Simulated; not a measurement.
# Si4Fe7V4, PBE: a self-consistent calculation at fixed positions

Program: an electronic-structure code (development build), plane waves with its own PAW datasets. The cell is a crystal's, with a point defect. It was generated, and needn't be a real material.

## Input

Lengths are in Å, energies in eV and positions fractional. Keys for the starting density, mixing and convergence are left out.

```yaml
crystal:
  lattice:
    - [-2.947637, 2.810977, 5.696982]
    - [2.725426, -2.907786, 5.634281]
    - [2.800274, 2.823125, -0.079755]
  atoms:
    - { symbol: Si, position: [0.254836, 0.236401, 0.999684] }
    - { symbol: Si, position: [0.248522, 0.751585, 0.490182] }
    - { symbol: Si, position: [0.76216, 0.250403, 0.5119] }
    - { symbol: Si, position: [0.754436, 0.754596, 0.010917] }
    - { symbol: Fe, position: [0.115066, 0.120116, 0.501455] }
    - { symbol: Fe, position: [0.127509, 0.623929, 0.005151] }
    - { symbol: Fe, position: [0.63807, 0.61524, 0.486934] }
    - { symbol: Fe, position: [0.38548, 0.374423, 0.510532] }
    - { symbol: Fe, position: [0.376845, 0.877317, 0.005476] }
    - { symbol: Fe, position: [0.870221, 0.373305, 0.994553] }
    - { symbol: Fe, position: [0.87344, 0.872952, 0.498791] }
    - { symbol: V, position: [0.006764, 0.996452, 0.99852] }
    - { symbol: V, position: [0.002303, 0.498806, 0.501352] }
    - { symbol: V, position: [0.497588, 0.998706, 0.504047] }
    - { symbol: V, position: [0.503516, 0.496745, 0.994043] }
kpoints:
  mp_grid: { grid: [3, 3, 5], shift: [0.0, 0.5, 0.0] }
magnetization:
  spin_polarized: false
scf:
  occupations: { method: fermi_dirac }
  lower_state_search: "off"
hamiltonian:
  pseudopotentials: { kind: paw }
  xc: pbe
basis:
  ecutwfc: 420
```

## Result

- Free energy: -45562.6979 eV per cell, -3037.5132 eV per atom (its zero depends on the PAW datasets)
- Energy extrapolated to zero smearing: -45562.4881 eV per cell
- Valence electrons: 180
- k-points at the start of the run: 23
- Spin: not polarised

Electrons near each atom are the smooth valence density's integral over a sphere (radii in Å: Si 1.40, Fe 1.40, V 1.40). The spheres may overlap, only waves up to 11 Å⁻¹ are summed, and the values aren't ionic charges.

| Atom | Electrons |
|---|---|
| Si 1 | 3.77 |
| Si 2 | 3.92 |
| Si 3 | 3.83 |
| Si 4 | 3.82 |
| Fe 5 | 16.39 |
| Fe 6 | 16.28 |
| Fe 7 | 16.29 |
| Fe 8 | 16.23 |
| Fe 9 | 16.34 |
| Fe 10 | 16.35 |
| Fe 11 | 16.31 |
| V 12 | 12.66 |
| V 13 | 12.69 |
| V 14 | 12.44 |
| V 15 | 12.60 |

Long-wave Fourier components of the smooth valence density, as its integral over the cell times exp(-iG·r), in electrons:

| h k l | d, Å | Re | Im |
|---|---|---|---|
| 1 0 0 | 6.613 | 10.9 | -8.44 |
| 0 1 0 | 6.515 | -10.3 | 9.88 |
| 1 1 0 | 5.662 | 1.97 | -15.0 |
| 1 -1 0 | 4.027 | 12.9 | -3.49 |
| 0 0 1 | 3.974 | -13.0 | 0.07 |
| 2 1 0 | 3.439 | 10.8 | 6.10 |
| 0 1 -1 | 3.439 | -10.7 | 8.89 |
| 1 0 -1 | 3.431 | 6.90 | -10.3 |
| 1 2 0 | 3.397 | -9.98 | -11.4 |
| 1 0 1 | 3.382 | 7.77 | -10.3 |
| 0 1 1 | 3.348 | -5.38 | 8.30 |
| 1 1 -1 | 3.316 | 30.2 | -12.4 |
| 2 0 0 | 3.307 | 30.1 | 11.5 |
| 0 2 0 | 3.257 | 32.1 | 13.0 |

This state isn't known to be the ground state.
